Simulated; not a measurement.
# Au2Cd, r2SCAN: a self-consistent calculation at fixed positions

Program: an electronic-structure code (development build), plane waves with its own PAW datasets. The cell is disordered. It was generated, and needn't be a real material.

## Input

Lengths are in Å, energies in eV and positions fractional. Keys for the starting density, mixing and convergence are left out.

```yaml
crystal:
  lattice:
    - [4.65595, -0.032772, -0.614589]
    - [-0.512621, 4.244324, 0.80631]
    - [-0.609626, -0.061442, 3.569771]
  atoms:
    - { symbol: Au, position: [0.674219, 0.403019, 0.309311] }
    - { symbol: Au, position: [0.888879, 0.985563, 0.959214] }
    - { symbol: Cd, position: [0.283318, 0.675888, 0.617686] }
kpoints:
  mp_grid: { grid: [4, 4, 5], shift: [0.0, 0.5, 0.0] }
magnetization:
  spin_polarized: false
scf:
  occupations: { method: fermi_dirac }
  lower_state_search: "off"
hamiltonian:
  pseudopotentials: { kind: paw }
  xc: r2scan
basis:
  ecutwfc: 500
```

## Result

- Free energy: -34595.0591 eV per cell, -11531.6864 eV per atom (its zero depends on the PAW datasets)
- Energy extrapolated to zero smearing: -34595.0460 eV per cell
- Valence electrons: 58
- k-points at the start of the run: 40
- Spin: not polarised

Electrons near each atom are the smooth valence density's integral over a sphere (radii in Å: Au 1.40, Cd 1.40). The spheres may overlap, only waves up to 11 Å⁻¹ are summed, and the values aren't ionic charges.

| Atom | Electrons |
|---|---|
| Au 1 | 17.82 |
| Au 2 | 17.80 |
| Cd 3 | 18.65 |

Long-wave Fourier components of the smooth valence density, as its integral over the cell times exp(-iG·r), in electrons:

| h k l | d, Å | Re | Im |
|---|---|---|---|
| 1 0 0 | 4.464 | 1.25 | 7.14 |
| 0 1 0 | 4.254 | -4.63 | 7.26 |
| 0 0 1 | 3.421 | -2.89 | 0.97 |
| 1 -1 0 | 3.244 | -2.35 | 3.54 |
| 1 0 -1 | 3.170 | -4.04 | 8.05 |
| 1 1 0 | 2.938 | 31.1 | 6.16 |
| 0 1 1 | 2.886 | 4.47 | 2.25 |
| 1 -1 -1 | 2.844 | 34.2 | 7.32 |
| 0 1 -1 | 2.489 | 28.5 | -11.1 |
| 1 0 1 | 2.413 | 23.8 | 15.1 |
| 1 1 -1 | 2.320 | 2.68 | 4.13 |
| 2 0 0 | 2.232 | -13.0 | 5.69 |
| 2 0 -1 | 2.162 | 20.7 | 8.53 |
| 1 1 1 | 2.148 | -11.0 | 6.36 |

This state isn't known to be the ground state.
